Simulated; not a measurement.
# Sc5RhTe2, PBE: a self-consistent calculation at fixed positions

Program: an electronic-structure code (development build), plane waves with its own PAW datasets. The cell is a crystal's, with a point defect. It was generated, and needn't be a real material.

## Input

Lengths are in Å, energies in eV and positions fractional. Keys for the starting density, mixing and convergence are left out.

```yaml
crystal:
  lattice:
    - [3.674738, 6.643022, -0.175186]
    - [-4.125607, 6.903332, 0.066044]
    - [-0.119956, -0.031334, 3.97131]
  atoms:
    - { symbol: Sc, position: [0.227887, 0.764866, 0.013846] }
    - { symbol: Sc, position: [0.763173, 0.989573, 0.024106] }
    - { symbol: Sc, position: [0.619231, 0.392865, 0.512821] }
    - { symbol: Sc, position: [0.387317, 0.993578, 0.517784] }
    - { symbol: Sc, position: [0.999371, 0.61666, 0.496481] }
    - { symbol: Rh, position: [0.002034, 0.009197, 0.517923] }
    - { symbol: Te, position: [0.347819, 0.329037, 0.022382] }
    - { symbol: Te, position: [0.664784, 0.676598, 0.005263] }
kpoints:
  mp_grid: { grid: [3, 3, 5], shift: [0.5, 0.5, 0.5] }
magnetization:
  spin_polarized: false
scf:
  occupations: { method: fermi_dirac }
  lower_state_search: "off"
hamiltonian:
  pseudopotentials: { kind: paw }
  xc: pbe
basis:
  ecutwfc: 420
```

## Result

- Free energy: -31046.9974 eV per cell, -3880.8747 eV per atom (its zero depends on the PAW datasets)
- Energy extrapolated to zero smearing: -31046.8492 eV per cell
- Valence electrons: 104
- k-points at the start of the run: 23
- Spin: not polarised

Electrons near each atom are the smooth valence density's integral over a sphere (radii in Å: Sc 1.40, Rh 1.40, Te 1.40). The spheres may overlap, only waves up to 11 Å⁻¹ are summed, and the values aren't ionic charges.

| Atom | Electrons |
|---|---|
| Sc 1 | 9.56 |
| Sc 2 | 9.57 |
| Sc 3 | 9.36 |
| Sc 4 | 9.40 |
| Sc 5 | 9.41 |
| Rh 6 | 16.17 |
| Te 7 | 14.18 |
| Te 8 | 14.22 |

Long-wave Fourier components of the smooth valence density, as its integral over the cell times exp(-iG·r), in electrons:

| h k l | d, Å | Re | Im |
|---|---|---|---|
| 0 1 0 | 6.946 | 7.99 | 10.5 |
| 1 1 0 | 6.761 | 6.71 | 8.94 |
| 1 0 0 | 6.553 | -2.30 | 0.79 |
| 1 2 0 | 4.019 | 24.9 | -5.37 |
| 0 0 1 | 3.965 | 2.31 | -1.07 |
| 1 -1 0 | 3.888 | 18.7 | -11.4 |
| 2 1 0 | 3.791 | 18.9 | 7.91 |
| 0 1 1 | 3.513 | -10.2 | 9.28 |
| 1 0 -1 | 3.489 | -17.9 | -0.60 |
| 0 2 0 | 3.473 | 8.89 | 1.76 |
| 1 1 -1 | 3.449 | -14.7 | 7.42 |
| 1 1 1 | 3.392 | -8.77 | 10.6 |
| 2 2 0 | 3.381 | 8.96 | -0.58 |
| 0 1 -1 | 3.378 | -10.3 | 5.92 |

This state isn't known to be the ground state.
